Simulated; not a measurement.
# Ca2Sb2Cu2, r2SCAN0: a self-consistent calculation at fixed positions

Program: an electronic-structure code (development build), plane waves with its own PAW datasets. The cell matches entry 1540131 of the Crystallography Open Database, at 0.987 times its volume per atom.

## Input

Lengths are in Å, energies in eV and positions fractional. Keys for the starting density, mixing and convergence are left out.

```yaml
crystal:
  lattice:
    - [4.432184, 0.0, 0.0]
    - [-2.216092, 3.838385, 0.0]
    - [0.0, 0.0, 8.111564]
  atoms:
    - { symbol: Ca, position: [0.0, 0.0, 0.0] }
    - { symbol: Ca, position: [0.0, 0.0, 0.5] }
    - { symbol: Sb, position: [0.3333, 0.6667, 0.75] }
    - { symbol: Sb, position: [0.6666, 0.3333, 0.25] }
    - { symbol: Cu, position: [0.3333, 0.6667, 0.25], spin: 1.0 }
    - { symbol: Cu, position: [0.6666, 0.3333, 0.75], spin: 1.0 }
kpoints:
  mp_grid: { grid: [3, 3, 1], shift: [0, 0, 0] }
magnetization:
  spin_polarized: true
scf:
  occupations: { method: fermi_dirac }
hamiltonian:
  pseudopotentials: { kind: paw }
  xc: r2scan0
basis:
  ecutwfc: 500
```

## Result

The hybrid ran on the mesh above. Its free energy and density were then corrected to a 5×5×3 mesh, by adding the change that an r2SCAN run showed between the two meshes.

- Free energy: -29904.4657 eV per cell, -4984.0776 eV per atom (its zero depends on the PAW datasets)
- Valence electrons: 88
- k-points at the start of the run: 4
- Spin: collinear, with every site's spin moment under 0.01 μB

Electrons near each atom are the smooth valence density's integral over a sphere (radii in Å: Ca 1.40, Sb 1.40, Cu 1.40). The spheres may overlap, only waves up to 11 Å⁻¹ are summed, and the values aren't ionic charges.

| Atom | Electrons |
|---|---|
| Ca 1 | 8.40 |
| Ca 2 | 8.40 |
| Sb 3 | 13.39 |
| Sb 4 | 13.39 |
| Cu 5 | 18.66 |
| Cu 6 | 18.66 |

Long-wave Fourier components of the smooth valence density, as its integral over the cell times exp(-iG·r), in electrons:

| h k l | d, Å | Re | Im |
|---|---|---|---|
| 0 0 2 | 4.056 | -41.0 | 0.00 |
| 0 1 0 | 3.838 | -13.5 | 0.00 |
| 1 0 0 | 3.838 | -13.6 | -0.01 |
| 1 -1 0 | 3.838 | -13.6 | -0.01 |
| 0 1 1 | 3.470 | 9.55 | 0.00 |
| 0 1 -1 | 3.470 | -9.55 | 0.00 |
| 1 0 1 | 3.470 | -9.55 | 0.00 |
| 1 0 -1 | 3.470 | 9.55 | 0.00 |
| 1 -1 1 | 3.470 | 9.55 | 0.00 |
| 1 -1 -1 | 3.470 | -9.55 | 0.00 |
| 0 1 2 | 2.788 | 32.9 | 0.00 |
| 0 1 -2 | 2.788 | 32.9 | 0.00 |
| 1 0 2 | 2.788 | 32.9 | 0.01 |
| 1 0 -2 | 2.788 | 32.9 | 0.01 |

This state isn't known to be the ground state.
